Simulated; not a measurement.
# Ti2Ge2Tl2, PBE with spin-orbit coupling: a self-consistent calculation at fixed positions

Program: an electronic-structure code (development build), plane waves with its own PAW datasets. The cell is a known structure type with other elements put in, at an estimated volume. It was generated, and needn't be a real material.

## Input

Lengths are in Å, energies in eV and positions fractional. Keys for the starting density, mixing and convergence are left out.

```yaml
crystal:
  lattice:
    - [3.72458639, 0.0, 0.0]
    - [0.0, 3.72458639, 0.0]
    - [0.0, 0.0, 8.26336617]
  atoms:
    - { symbol: Ti, position: [0.25, 0.25, 0.24875], spin: 1, spin_axis: [1.0, 0.0, 0.0] }
    - { symbol: Ti, position: [0.75, 0.75, 0.75125], spin: 1, spin_axis: [1.0, 0.0, 0.0] }
    - { symbol: Ge, position: [0.75, 0.25, 0.0] }
    - { symbol: Ge, position: [0.25, 0.75, 0.0] }
    - { symbol: Tl, position: [0.25, 0.25, 0.61556] }
    - { symbol: Tl, position: [0.75, 0.75, 0.38444] }
kpoints:
  mp_grid: { grid: [5, 5, 2], shift: [0.5, 0.5, 0.5] }
magnetization:
  noncollinear: true
  spin_orbit: true
scf:
  occupations: { method: gaussian, width: 0.1068 }
hamiltonian:
  pseudopotentials: { kind: paw_fr }
  xc: pbe
basis:
  ecutwfc: 420
```

## Result

- Free energy: -36549.2655 eV per cell, -6091.5442 eV per atom (its zero depends on the PAW datasets)
- Energy extrapolated to zero smearing: -36549.2501 eV per cell
- Valence electrons: 78
- k-points at the start of the run: 9
- Spin: spinor wavefunctions
- Total spin moment of the cell: about (1.4, 0.0, 0.0) μB

Electrons near each atom are the smooth valence density's integral over a sphere (radii in Å: Ti 1.40, Ge 1.40, Tl 1.40). The spheres may overlap, only waves up to 11 Å⁻¹ are summed, and the values aren't ionic charges. The spin moments are the program's own, under a smooth weight round each atom that overlaps its neighbours', so an atom can show some of a neighbour's spin and they needn't add up to the total.

| Atom | Electrons | Spin moment (x, y, z), μB |
|---|---|---|
| Ti 1 | 10.82 | 0.43, 0.00, 0.00 |
| Ti 2 | 10.82 | 0.43, 0.00, 0.00 |
| Ge 3 | 13.17 | 0.00, 0.00, 0.00 |
| Ge 4 | 13.17 | 0.00, 0.00, 0.00 |
| Tl 5 | 11.54 | 0.05, 0.00, 0.00 |
| Tl 6 | 11.54 | 0.05, 0.00, 0.00 |

Long-wave Fourier components of the smooth valence density, as its integral over the cell times exp(-iG·r), in electrons:

| h k l | d, Å | Re | Im |
|---|---|---|---|
| 0 0 1 | 8.263 | 8.89 | 0.00 |
| 0 0 2 | 4.132 | 6.68 | 0.00 |
| 0 1 1 | 3.396 | -5.56 | 0.00 |
| 0 1 -1 | 3.396 | 5.56 | 0.00 |
| 1 0 1 | 3.396 | -5.55 | 0.00 |
| 1 0 -1 | 3.396 | 5.55 | 0.00 |
| 0 1 2 | 2.766 | -12.8 | 0.00 |
| 0 1 -2 | 2.766 | 12.8 | 0.00 |
| 1 0 2 | 2.766 | -12.8 | 0.00 |
| 1 0 -2 | 2.766 | 12.8 | 0.00 |
| 0 0 3 | 2.755 | 25.0 | 0.00 |
| 1 1 0 | 2.634 | -6.82 | 0.00 |
| 1 -1 0 | 2.634 | 6.82 | 0.00 |
| 1 1 1 | 2.509 | 25.4 | 0.00 |

This state isn't known to be the ground state.
